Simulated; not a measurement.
# ScNa4P2, PBE: a self-consistent calculation at fixed positions

Program: an electronic-structure code (development build), plane waves with its own PAW datasets. The cell is a known structure type with other elements put in, then strained and with its atoms displaced. It was generated, and needn't be a real material.

## Input

Lengths are in Å, energies in eV and positions fractional. Keys for the starting density, mixing and convergence are left out.

```yaml
crystal:
  lattice:
    - [2.688254, 4.813997, -0.10653]
    - [-2.64392, 4.788401, -0.062387]
    - [-2.72859, 1.43319, 8.593485]
  atoms:
    - { symbol: Sc, position: [0.006638, 0.991566, 0.998925] }
    - { symbol: Na, position: [0.379174, 0.223202, 0.178478] }
    - { symbol: Na, position: [0.606899, 0.769391, 0.819736] }
    - { symbol: P, position: [0.09692, 0.813965, 0.270756] }
    - { symbol: P, position: [0.919596, 0.168093, 0.734229] }
    - { symbol: Na, position: [0.227216, 0.567686, 0.626806] }
    - { symbol: Na, position: [0.777978, 0.430757, 0.37553] }
kpoints:
  mp_grid: { grid: [4, 4, 2], shift: [0.0, 0.5, 0.5] }
magnetization:
  spin_polarized: false
scf:
  occupations: { method: fermi_dirac }
  lower_state_search: "off"
hamiltonian:
  pseudopotentials: { kind: paw }
  xc: pbe
basis:
  ecutwfc: 420
```

## Result

- Free energy: -9594.3982 eV per cell, -1370.6283 eV per atom (its zero depends on the PAW datasets)
- Energy extrapolated to zero smearing: -9594.3470 eV per cell
- Valence electrons: 57
- k-points at the start of the run: 16
- Spin: not polarised

Electrons near each atom are the smooth valence density's integral over a sphere (radii in Å: Sc 1.40, Na 1.40, P 1.39). The spheres may overlap, only waves up to 11 Å⁻¹ are summed, and the values aren't ionic charges.

| Atom | Electrons |
|---|---|
| Sc 1 | 9.71 |
| Na 2 | 8.22 |
| Na 3 | 8.22 |
| P 4 | 4.40 |
| P 5 | 4.45 |
| Na 6 | 8.18 |
| Na 7 | 8.18 |

Long-wave Fourier components of the smooth valence density, as its integral over the cell times exp(-iG·r), in electrons:

| h k l | d, Å | Re | Im |
|---|---|---|---|
| 0 0 1 | 8.595 | 4.31 | 0.20 |
| 1 1 0 | 4.748 | 7.06 | -0.71 |
| 1 0 0 | 4.578 | 5.15 | -1.20 |
| 0 1 1 | 4.567 | 6.72 | 0.36 |
| 1 1 1 | 4.446 | 1.78 | 0.65 |
| 1 0 -1 | 4.443 | 2.77 | -0.25 |
| 0 1 0 | 4.373 | -0.53 | 0.57 |
| 0 0 2 | 4.297 | -8.08 | 0.21 |
| 1 1 -1 | 3.916 | -2.16 | -0.89 |
| 0 1 2 | 3.762 | -2.35 | -0.08 |
| 1 0 1 | 3.731 | -0.72 | -0.86 |
| 1 0 -2 | 3.521 | 30.1 | 0.13 |
| 0 1 -1 | 3.456 | 28.9 | 0.38 |
| 1 1 2 | 3.453 | 29.6 | 1.02 |

This state isn't known to be the ground state.
